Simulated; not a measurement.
# Os4As8, r2SCAN: a self-consistent calculation at fixed positions

Program: an electronic-structure code (development build), plane waves with its own PAW datasets. The cell is a known structure type with other elements put in, at an estimated volume. It was generated, and needn't be a real material.

## Input

Lengths are in Å, energies in eV and positions fractional. Keys for the starting density, mixing and convergence are left out.

```yaml
crystal:
  lattice:
    - [5.843764, 0.0, 0.0]
    - [0.0, 5.843764, 0.0]
    - [0.0, 0.0, 5.843764]
  atoms:
    - { symbol: Os, position: [0.0, 0.0, 0.0] }
    - { symbol: Os, position: [0.5, 0.0, 0.5] }
    - { symbol: Os, position: [0.5, 0.5, 0.0] }
    - { symbol: Os, position: [0.0, 0.5, 0.5] }
    - { symbol: As, position: [0.383, 0.383, 0.383] }
    - { symbol: As, position: [0.117, 0.617, 0.883] }
    - { symbol: As, position: [0.883, 0.117, 0.617] }
    - { symbol: As, position: [0.617, 0.883, 0.117] }
    - { symbol: As, position: [0.617, 0.617, 0.617] }
    - { symbol: As, position: [0.883, 0.383, 0.117] }
    - { symbol: As, position: [0.117, 0.883, 0.383] }
    - { symbol: As, position: [0.383, 0.117, 0.883] }
kpoints:
  mp_grid: { grid: [3, 3, 3], shift: [0.0, 0.0, 0.0] }
magnetization:
  spin_polarized: false
scf:
  occupations: { method: fermi_dirac }
  lower_state_search: "off"
hamiltonian:
  pseudopotentials: { kind: paw }
  xc: r2scan
basis:
  ecutwfc: 500
```

## Result

- Free energy: -84504.6492 eV per cell, -7042.0541 eV per atom (its zero depends on the PAW datasets)
- Energy extrapolated to zero smearing: -84504.4817 eV per cell
- Valence electrons: 184
- k-points at the start of the run: 4
- Spin: not polarised

Electrons near each atom are the smooth valence density's integral over a sphere (radii in Å: Os 1.40, As 1.40). The spheres may overlap, only waves up to 11 Å⁻¹ are summed, and the values aren't ionic charges.

| Atom | Electrons |
|---|---|
| Os 1 | 15.25 |
| Os 2 | 15.25 |
| Os 3 | 15.25 |
| Os 4 | 15.25 |
| As 5 | 14.51 |
| As 6 | 14.51 |
| As 7 | 14.51 |
| As 8 | 14.51 |
| As 9 | 14.51 |
| As 10 | 14.51 |
| As 11 | 14.51 |
| As 12 | 14.51 |

Long-wave Fourier components of the smooth valence density, as the integral over the cell of the density times exp(-iG·r), in electrons:

| h k l | d, Å | Re | Im |
|---|---|---|---|
| 1 1 1 | 3.374 | 5.63 | 0.00 |
| 1 1 -1 | 3.374 | 5.63 | 0.00 |
| 1 -1 1 | 3.374 | 5.63 | 0.00 |
| 1 -1 -1 | 3.374 | 5.63 | 0.00 |
| 0 0 2 | 2.922 | 43.5 | 0.00 |
| 0 2 0 | 2.922 | 43.5 | 0.00 |
| 2 0 0 | 2.922 | 43.5 | 0.00 |
| 0 2 1 | 2.613 | 48.5 | 0.00 |
| 0 2 -1 | 2.613 | -48.5 | 0.00 |
| 1 0 2 | 2.613 | 48.5 | 0.00 |
| 1 0 -2 | 2.613 | -48.5 | 0.00 |
| 2 1 0 | 2.613 | 48.5 | 0.00 |
| 2 -1 0 | 2.613 | -48.5 | 0.00 |
| 1 1 2 | 2.386 | -33.4 | 0.00 |

This state isn't known to be the ground state.
